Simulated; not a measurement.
# Bi6Cl2O8, PBE: a self-consistent calculation at fixed positions

Program: an electronic-structure code (development build), plane waves with its own PAW datasets. The cell is disordered. It was generated, and needn't be a real material.

## Input

Lengths are in Å, energies in eV and positions fractional. Keys for the starting density, mixing and convergence are left out.

```yaml
crystal:
  lattice:
    - [7.735697, -1.305441, 0.042291]
    - [0.013881, 6.606692, 0.032974]
    - [-0.671277, -0.686983, 6.252629]
  atoms:
    - { symbol: Bi, position: [0.689111, 0.242349, 0.322344] }
    - { symbol: Bi, position: [0.444332, 0.557977, 0.135358] }
    - { symbol: Bi, position: [0.162715, 0.759687, 0.841011] }
    - { symbol: Bi, position: [0.828585, 0.154385, 0.809319] }
    - { symbol: Bi, position: [0.367453, 0.155384, 0.625974] }
    - { symbol: Bi, position: [0.934917, 0.880489, 0.302178] }
    - { symbol: Cl, position: [0.070095, 0.33108, 0.447945] }
    - { symbol: Cl, position: [0.18585, 0.168674, 0.097175] }
    - { symbol: O, position: [0.6915, 0.790101, 0.943918] }
    - { symbol: O, position: [0.661256, 0.692787, 0.609806] }
    - { symbol: O, position: [0.891632, 0.574091, 0.55771] }
    - { symbol: O, position: [0.265228, 0.723386, 0.440392] }
    - { symbol: O, position: [0.36193, 0.939165, 0.232997] }
    - { symbol: O, position: [0.081007, 0.488115, 0.126022] }
    - { symbol: O, position: [0.507731, 0.009283, 0.972816] }
    - { symbol: O, position: [0.816595, 0.514932, 0.053975] }
kpoints:
  mp_grid: { grid: [3, 3, 3], shift: [0.5, 0.0, 0.5] }
magnetization:
  spin_polarized: false
scf:
  occupations: { method: fermi_dirac }
  lower_state_search: "off"
hamiltonian:
  pseudopotentials: { kind: paw }
  xc: pbe
basis:
  ecutwfc: 420
```

## Result

- Free energy: -81051.4628 eV per cell, -5065.7164 eV per atom (its zero depends on the PAW datasets)
- Energy extrapolated to zero smearing: -81051.2665 eV per cell
- Valence electrons: 152
- k-points at the start of the run: 14
- Spin: not polarised

Electrons near each atom are the smooth valence density's integral over a sphere (radii in Å: Bi 1.40, Cl 1.28, O 0.95). The spheres may overlap, only waves up to 11 Å⁻¹ are summed, and the values aren't ionic charges.

| Atom | Electrons |
|---|---|
| Bi 1 | 12.60 |
| Bi 2 | 12.47 |
| Bi 3 | 12.49 |
| Bi 4 | 12.48 |
| Bi 5 | 12.54 |
| Bi 6 | 12.46 |
| Cl 7 | 6.15 |
| Cl 8 | 6.17 |
| O 9 | 5.26 |
| O 10 | 5.19 |
| O 11 | 5.31 |
| O 12 | 5.30 |
| O 13 | 5.31 |
| O 14 | 5.31 |
| O 15 | 5.32 |
| O 16 | 5.30 |

Long-wave Fourier components of the smooth valence density, as its integral over the cell times exp(-iG·r), in electrons:

| h k l | d, Å | Re | Im |
|---|---|---|---|
| 1 0 0 | 7.700 | 3.82 | 1.67 |
| 0 1 0 | 6.471 | 5.99 | 2.58 |
| 0 0 1 | 6.260 | 6.27 | -11.8 |
| 1 -1 0 | 5.443 | -12.8 | -6.95 |
| 1 0 -1 | 5.115 | -4.11 | -2.00 |
| 0 1 -1 | 4.794 | -1.64 | -0.59 |
| 1 0 1 | 4.635 | -4.47 | 0.80 |
| 1 1 0 | 4.576 | 4.73 | 2.55 |
| 0 1 1 | 4.253 | -1.86 | 16.6 |
| 1 -1 1 | 4.169 | 1.16 | 5.72 |
| 1 -1 -1 | 4.049 | -2.95 | 16.5 |
| 1 1 -1 | 3.977 | 2.65 | 6.59 |
| 2 0 0 | 3.850 | -10.3 | 10.7 |
| 2 -1 0 | 3.595 | -9.26 | 5.42 |

This state isn't known to be the ground state.
